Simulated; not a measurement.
# S2F2La2, HSE06: a self-consistent calculation at fixed positions

Program: an electronic-structure code (development build), plane waves with its own PAW datasets. The cell is a known structure type with other elements put in, then strained and with its atoms displaced. It was generated, and needn't be a real material.

## Input

Lengths are in Å, energies in eV and positions fractional. Keys for the starting density, mixing and convergence are left out.

```yaml
crystal:
  lattice:
    - [4.067593, 0.020328, 0.003318]
    - [0.020328, 4.029567, -0.019192]
    - [0.005826, -0.033696, 7.249198]
  atoms:
    - { symbol: S, position: [0.242004, 0.331517, 0.646518] }
    - { symbol: S, position: [0.798573, 0.734244, 0.385257] }
    - { symbol: F, position: [0.691217, 0.326165, 0.009015] }
    - { symbol: F, position: [0.229288, 0.83156, 0.023258] }
    - { symbol: La, position: [0.279373, 0.20561, 0.235741] }
    - { symbol: La, position: [0.693346, 0.747516, 0.74222] }
kpoints:
  mp_grid: { grid: [3, 3, 2], shift: [0, 0, 0] }
magnetization:
  spin_polarized: false
scf:
  occupations: { method: fermi_dirac, width: 0.0283 }
hamiltonian:
  pseudopotentials: { kind: paw }
  xc: hse06
basis:
  ecutwfc: 420
```

## Result

The hybrid ran on the mesh above. Its free energy and density were then corrected to a 5×5×3 mesh, by adding the change that a PBE run showed between the two meshes.

- Free energy: -15943.1259 eV per cell, -2657.1876 eV per atom (its zero depends on the PAW datasets)
- Valence electrons: 48
- k-points at the start of the run: 10
- Spin: not polarised

Electrons near each atom are the smooth valence density's integral over a sphere (radii in Å: S 1.32, F 0.96, La 1.40). The spheres may overlap, only waves up to 11 Å⁻¹ are summed, and the values aren't ionic charges.

| Atom | Electrons |
|---|---|
| S 1 | 5.50 |
| S 2 | 5.48 |
| F 3 | 6.74 |
| F 4 | 6.77 |
| La 5 | 8.13 |
| La 6 | 8.18 |

Long-wave Fourier components of the smooth valence density, as its integral over the cell times exp(-iG·r), in electrons:

| h k l | d, Å | Re | Im |
|---|---|---|---|
| 0 0 1 | 7.249 | 6.53 | -0.61 |
| 1 0 0 | 4.067 | -3.26 | -0.78 |
| 0 1 0 | 4.029 | -0.65 | 0.63 |
| 0 0 2 | 3.624 | 0.85 | -3.75 |
| 1 0 1 | 3.550 | -7.58 | -2.79 |
| 1 0 -1 | 3.545 | 3.04 | 0.04 |
| 0 1 -1 | 3.536 | 6.32 | 1.28 |
| 0 1 1 | 3.508 | -3.17 | -4.49 |
| 1 1 0 | 2.877 | -1.48 | -2.63 |
| 1 -1 0 | 2.848 | 3.29 | -7.33 |
| 1 0 2 | 2.708 | -4.82 | 1.71 |
| 0 1 -2 | 2.707 | 2.93 | 0.15 |
| 1 0 -2 | 2.704 | 5.95 | 0.10 |
| 0 1 2 | 2.682 | -3.80 | 0.60 |

This state isn't known to be the ground state.
